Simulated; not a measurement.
# Li8Zn4Si4, PBE: a self-consistent calculation at fixed positions

Program: an electronic-structure code (development build), plane waves with its own PAW datasets. The cell is a slab in vacuum. It was generated, and needn't be a real material.

## Input

Lengths are in Å, energies in eV and positions fractional. Keys for the starting density, mixing and convergence are left out.

```yaml
crystal:
  lattice:
    - [4.357669, 0.0, 0.0]
    - [0.690449, 16.259219, 0.0]
    - [0.0, 0.0, 11.553536]
  atoms:
    - { symbol: Li, position: [0.760966, 0.04333, 0.05264] }
    - { symbol: Li, position: [0.732491, 0.973929, 0.248268] }
    - { symbol: Zn, position: [0.256042, 0.381292, 0.148912] }
    - { symbol: Zn, position: [0.238187, 0.613688, 0.13193] }
    - { symbol: Li, position: [0.744991, 0.535609, 0.051004] }
    - { symbol: Li, position: [0.759581, 0.465338, 0.251283] }
    - { symbol: Zn, position: [0.251827, 0.155883, 0.140239] }
    - { symbol: Zn, position: [0.259464, 0.868734, 0.151053] }
    - { symbol: Si, position: [0.718854, 0.878236, 0.061716] }
    - { symbol: Si, position: [0.775606, 0.134352, 0.242984] }
    - { symbol: Li, position: [0.749167, 0.699958, 0.062877] }
    - { symbol: Li, position: [0.783747, 0.291884, 0.254556] }
    - { symbol: Li, position: [0.758017, 0.209467, 0.059983] }
    - { symbol: Li, position: [0.750005, 0.798481, 0.245525] }
    - { symbol: Si, position: [0.740094, 0.382588, 0.042162] }
    - { symbol: Si, position: [0.723291, 0.632315, 0.241798] }
kpoints:
  mp_grid: { grid: [4, 2, 1], shift: [0.0, 0.5, 0.0] }
magnetization:
  spin_polarized: false
scf:
  occupations: { method: fermi_dirac }
  lower_state_search: "off"
hamiltonian:
  pseudopotentials: { kind: paw }
  xc: pbe
basis:
  ecutwfc: 420
```

## Result

- Free energy: -17452.0488 eV per cell, -1090.7531 eV per atom (its zero depends on the PAW datasets)
- Energy extrapolated to zero smearing: -17451.9501 eV per cell
- Valence electrons: 88
- k-points at the start of the run: 4
- Spin: not polarised

Electrons near each atom are the smooth valence density's integral over a sphere (radii in Å: Li 1.40, Zn 1.40, Si 1.40). The spheres may overlap, only waves up to 11 Å⁻¹ are summed, and the values aren't ionic charges.

| Atom | Electrons |
|---|---|
| Li 1 | 2.57 |
| Li 2 | 2.58 |
| Zn 3 | 11.15 |
| Zn 4 | 11.16 |
| Li 5 | 2.74 |
| Li 6 | 2.56 |
| Zn 7 | 11.19 |
| Zn 8 | 11.26 |
| Si 9 | 3.21 |
| Si 10 | 3.17 |
| Li 11 | 2.74 |
| Li 12 | 2.58 |
| Li 13 | 2.82 |
| Li 14 | 2.70 |
| Si 15 | 3.06 |
| Si 16 | 3.11 |

Long-wave Fourier components of the smooth valence density, as the integral over the cell of the density times exp(-iG·r), in electrons:

| h k l | d, Å | Re | Im |
|---|---|---|---|
| 0 1 0 | 16.259 | -3.18 | -1.74 |
| 0 0 1 | 11.553 | 47.2 | -61.7 |
| 0 1 1 | 9.418 | -3.69 | 0.83 |
| 0 1 -1 | 9.418 | -1.39 | -2.30 |
| 0 2 0 | 8.130 | -2.31 | 0.30 |
| 0 2 1 | 6.649 | -0.86 | 2.69 |
| 0 2 -1 | 6.649 | -0.98 | -2.03 |
| 0 0 2 | 5.777 | -13.5 | -52.9 |
| 0 1 2 | 5.443 | -1.59 | 2.84 |
| 0 1 -2 | 5.443 | -0.49 | -1.90 |
| 0 3 0 | 5.420 | -6.71 | 4.99 |
| 0 3 1 | 4.907 | -0.16 | 8.72 |
| 0 3 -1 | 4.907 | -7.36 | -2.03 |
| 0 2 2 | 4.709 | 0.97 | -0.05 |

This state isn't known to be the ground state.
